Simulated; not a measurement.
# RbIr4Br8, BLYP: a self-consistent calculation at fixed positions

Program: an electronic-structure code (development build), plane waves with its own PAW datasets. The cell is a known structure type with other elements put in, at an estimated volume. It was generated, and needn't be a real material.

## Input

Lengths are in Å, energies in eV and positions fractional. Keys for the starting density, mixing and convergence are left out.

```yaml
crystal:
  lattice:
    - [0.0, 0.0, 4.10661837]
    - [6.55134488, -6.55134488, 2.05330918]
    - [6.55134488, 6.55134488, -2.05330918]
  atoms:
    - { symbol: Rb, position: [0.5, 0.0, 0.0] }
    - { symbol: Ir, position: [0.1664, 0.18473, 0.51753] }
    - { symbol: Ir, position: [0.35113, 0.48247, 0.18472] }
    - { symbol: Ir, position: [0.8336, 0.81527, 0.48247] }
    - { symbol: Ir, position: [0.64887, 0.51753, 0.81528] }
    - { symbol: Br, position: [0.5451, 0.2951, 0.3853] }
    - { symbol: Br, position: [0.8402, 0.6147, 0.2951] }
    - { symbol: Br, position: [0.4549, 0.7049, 0.6147] }
    - { symbol: Br, position: [0.1598, 0.3853, 0.7049] }
    - { symbol: Br, position: [0.7968, 0.0516, 0.6452] }
    - { symbol: Br, position: [0.8484, 0.3548, 0.0516] }
    - { symbol: Br, position: [0.2032, 0.9484, 0.3548] }
    - { symbol: Br, position: [0.1516, 0.6452, 0.9484] }
kpoints:
  mp_grid: { grid: [5, 2, 2], shift: [0.5, 0.0, 0.0] }
magnetization:
  spin_polarized: false
scf:
  occupations: { method: fermi_dirac }
  lower_state_search: "off"
hamiltonian:
  pseudopotentials: { kind: paw }
  xc: blyp
basis:
  ecutwfc: 420
```

## Result

- Free energy: -73480.7307 eV per cell, -5652.3639 eV per atom (its zero depends on the PAW datasets)
- Energy extrapolated to zero smearing: -73480.5949 eV per cell
- Valence electrons: 133
- k-points at the start of the run: 12
- Spin: not polarised

Electrons near each atom are the smooth valence density's integral over a sphere (radii in Å: Rb 1.40, Ir 1.40, Br 1.40). The spheres may overlap, only waves up to 11 Å⁻¹ are summed, and the values aren't ionic charges.

| Atom | Electrons |
|---|---|
| Rb 1 | 7.41 |
| Ir 2 | 15.82 |
| Ir 3 | 15.82 |
| Ir 4 | 15.82 |
| Ir 5 | 15.82 |
| Br 6 | 6.17 |
| Br 7 | 6.17 |
| Br 8 | 6.17 |
| Br 9 | 6.17 |
| Br 10 | 6.12 |
| Br 11 | 6.12 |
| Br 12 | 6.12 |
| Br 13 | 6.12 |

Long-wave Fourier components of the smooth valence density, as its integral over the cell times exp(-iG·r), in electrons:

| h k l | d, Å | Re | Im |
|---|---|---|---|
| 0 0 1 | 9.265 | -19.9 | 0.00 |
| 0 1 0 | 9.265 | -19.9 | 0.00 |
| 0 1 -1 | 6.551 | -25.2 | 0.00 |
| 0 1 1 | 6.551 | -25.2 | 0.00 |
| 0 0 2 | 4.633 | 12.2 | 0.00 |
| 0 2 0 | 4.633 | 12.2 | 0.00 |
| 0 1 2 | 4.143 | 22.6 | 0.00 |
| 0 1 -2 | 4.143 | 40.0 | 0.00 |
| 0 2 1 | 4.143 | 40.0 | 0.00 |
| 0 2 -1 | 4.143 | 22.6 | 0.00 |
| 1 0 -1 | 3.919 | -4.01 | 0.00 |
| 1 1 -1 | 3.919 | -4.01 | 0.00 |
| 1 0 0 | 3.919 | -4.01 | 0.00 |
| 1 1 0 | 3.919 | -4.01 | 0.00 |

This state isn't known to be the ground state.
